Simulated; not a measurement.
# NiMn, r2SCAN: a self-consistent calculation at fixed positions

Program: an electronic-structure code (development build), plane waves with its own PAW datasets. The cell is a known structure type with other elements put in, at an estimated volume. It was generated, and needn't be a real material.

## Input

Lengths are in Å, energies in eV and positions fractional. Keys for the starting density, mixing and convergence are left out.

```yaml
crystal:
  lattice:
    - [2.932889, 0.0, 0.0]
    - [0.0, 2.932889, 0.0]
    - [0.0, 0.0, 2.932889]
  atoms:
    - { symbol: Ni, position: [0.5, 0.5, 0.5] }
    - { symbol: Mn, position: [0.0, 0.0, 0.0] }
kpoints:
  mp_grid: { grid: [6, 6, 6], shift: [0.5, 0.5, 0.5] }
magnetization:
  spin_polarized: false
scf:
  occupations: { method: fermi_dirac }
  lower_state_search: "off"
hamiltonian:
  pseudopotentials: { kind: paw }
  xc: r2scan
basis:
  ecutwfc: 500
```

## Result

- Free energy: -9747.6113 eV per cell, -4873.8056 eV per atom (its zero depends on the PAW datasets)
- Energy extrapolated to zero smearing: -9747.5147 eV per cell
- Valence electrons: 33
- k-points at the start of the run: 10
- Spin: not polarised

Electrons near each atom are the smooth valence density's integral over a sphere (radii in Å: Ni 1.38, Mn 1.40). The spheres may overlap, only waves up to 11 Å⁻¹ are summed, and the values aren't ionic charges.

| Atom | Electrons |
|---|---|
| Ni 1 | 17.80 |
| Mn 2 | 14.64 |

Long-wave Fourier components of the smooth valence density, as its integral over the cell times exp(-iG·r), in electrons:

| h k l | d, Å | Re | Im |
|---|---|---|---|
| 0 0 1 | 2.933 | -3.24 | 0.00 |
| 0 1 0 | 2.933 | -3.24 | 0.00 |
| 1 0 0 | 2.933 | -3.24 | 0.00 |
| 0 1 1 | 2.074 | 18.4 | 0.00 |
| 0 1 -1 | 2.074 | 18.4 | 0.00 |
| 1 0 1 | 2.074 | 18.4 | 0.00 |
| 1 0 -1 | 2.074 | 18.4 | 0.00 |
| 1 1 0 | 2.074 | 18.4 | 0.00 |
| 1 -1 0 | 2.074 | 18.4 | 0.00 |
| 1 1 1 | 1.693 | -2.79 | 0.00 |
| 1 1 -1 | 1.693 | -2.79 | 0.00 |
| 1 -1 1 | 1.693 | -2.79 | 0.00 |
| 1 -1 -1 | 1.693 | -2.79 | 0.00 |
| 0 0 2 | 1.466 | 12.6 | 0.00 |

This state isn't known to be the ground state.
